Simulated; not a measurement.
# V4O6, r2SCAN: a self-consistent calculation at fixed positions

Program: an electronic-structure code (development build), plane waves with its own PAW datasets. The cell is strained, with displaced atoms. It was generated, and needn't be a real material.

## Input

Lengths are in Å, energies in eV and positions fractional. Keys for the starting density, mixing and convergence are left out.

```yaml
crystal:
  lattice:
    - [5.34851543, -0.01452791, -0.02179236]
    - [3.14563152, 4.35603982, 0.04778059]
    - [3.13667182, 1.66786511, 4.12490379]
  atoms:
    - { symbol: V, position: [0.09198078, 0.10819666, 0.08873156], spin: 2.0 }
    - { symbol: V, position: [0.40260519, 0.37336068, 0.42880777], spin: -2.0 }
    - { symbol: V, position: [0.90989306, 0.88747932, 0.89347038], spin: 2.0 }
    - { symbol: V, position: [0.59527977, 0.5999356, 0.59697092], spin: -2.0 }
    - { symbol: O, position: [0.70424778, 0.79776485, 0.25272509] }
    - { symbol: O, position: [0.24481184, 0.7097137, 0.79294622] }
    - { symbol: O, position: [0.79292616, 0.25440902, 0.69585017] }
    - { symbol: O, position: [0.30010336, 0.21383712, 0.73385773] }
    - { symbol: O, position: [0.75375366, 0.29041585, 0.22391406] }
    - { symbol: O, position: [0.18545532, 0.77700486, 0.29607658] }
kpoints:
  mp_grid: { grid: [5, 5, 5], shift: [0.5, 0.0, 0.5] }
magnetization:
  spin_polarized: true
scf:
  occupations: { method: fermi_dirac, width: 0.0147 }
hamiltonian:
  pseudopotentials: { kind: paw }
  xc: r2scan
basis:
  ecutwfc: 500
```

## Result

- Free energy: -15047.3293 eV per cell, -1504.7329 eV per atom (its zero depends on the PAW datasets)
- Energy extrapolated to zero smearing: -15047.3278 eV per cell
- Valence electrons: 88
- k-points at the start of the run: 63
- Spin: collinear
- Total spin moment of the cell: about -0.1 μB

Electrons near each atom are the smooth valence density's integral over a sphere (radii in Å: V 1.40, O 0.95). The spheres may overlap, only waves up to 11 Å⁻¹ are summed, and the values aren't ionic charges. The spin moments are the program's own, from other spheres that don't overlap.

| Atom | Electrons | Spin moment, μB |
|---|---|---|
| V 1 | 18.28 | -0.35 |
| V 2 | 18.01 | -0.34 |
| V 3 | 17.76 | 0.41 |
| V 4 | 18.11 | 0.38 |
| O 5 | 6.55 | -0.05 |
| O 6 | 6.82 | -0.04 |
| O 7 | 6.64 | -0.04 |
| O 8 | 7.23 | 0.03 |
| O 9 | 6.69 | 0.04 |
| O 10 | 6.54 | 0.04 |

Long-wave Fourier components of the smooth valence density, as the integral over the cell of the density times exp(-iG·r), in electrons:

| h k l | d, Å | Re | Im |
|---|---|---|---|
| 1 1 1 | 4.577 | -1.62 | -0.32 |
| 0 0 1 | 4.114 | -2.49 | 2.00 |
| 1 0 0 | 4.076 | 1.01 | 0.14 |
| 0 1 0 | 4.022 | 1.10 | -1.18 |
| 0 1 1 | 3.677 | 19.9 | 0.25 |
| 1 1 0 | 3.606 | 19.6 | 0.71 |
| 1 0 1 | 3.582 | 24.4 | -1.31 |
| 1 1 2 | 2.704 | -31.1 | 0.34 |
| 1 2 1 | 2.662 | -33.1 | -2.25 |
| 2 1 1 | 2.654 | -31.1 | -1.52 |
| 1 0 -1 | 2.495 | 20.6 | 0.60 |
| 1 -1 0 | 2.446 | 20.7 | -2.44 |
| 0 1 -1 | 2.441 | 20.3 | 3.61 |
| 1 2 2 | 2.336 | 0.27 | -1.43 |

This state isn't known to be the ground state.
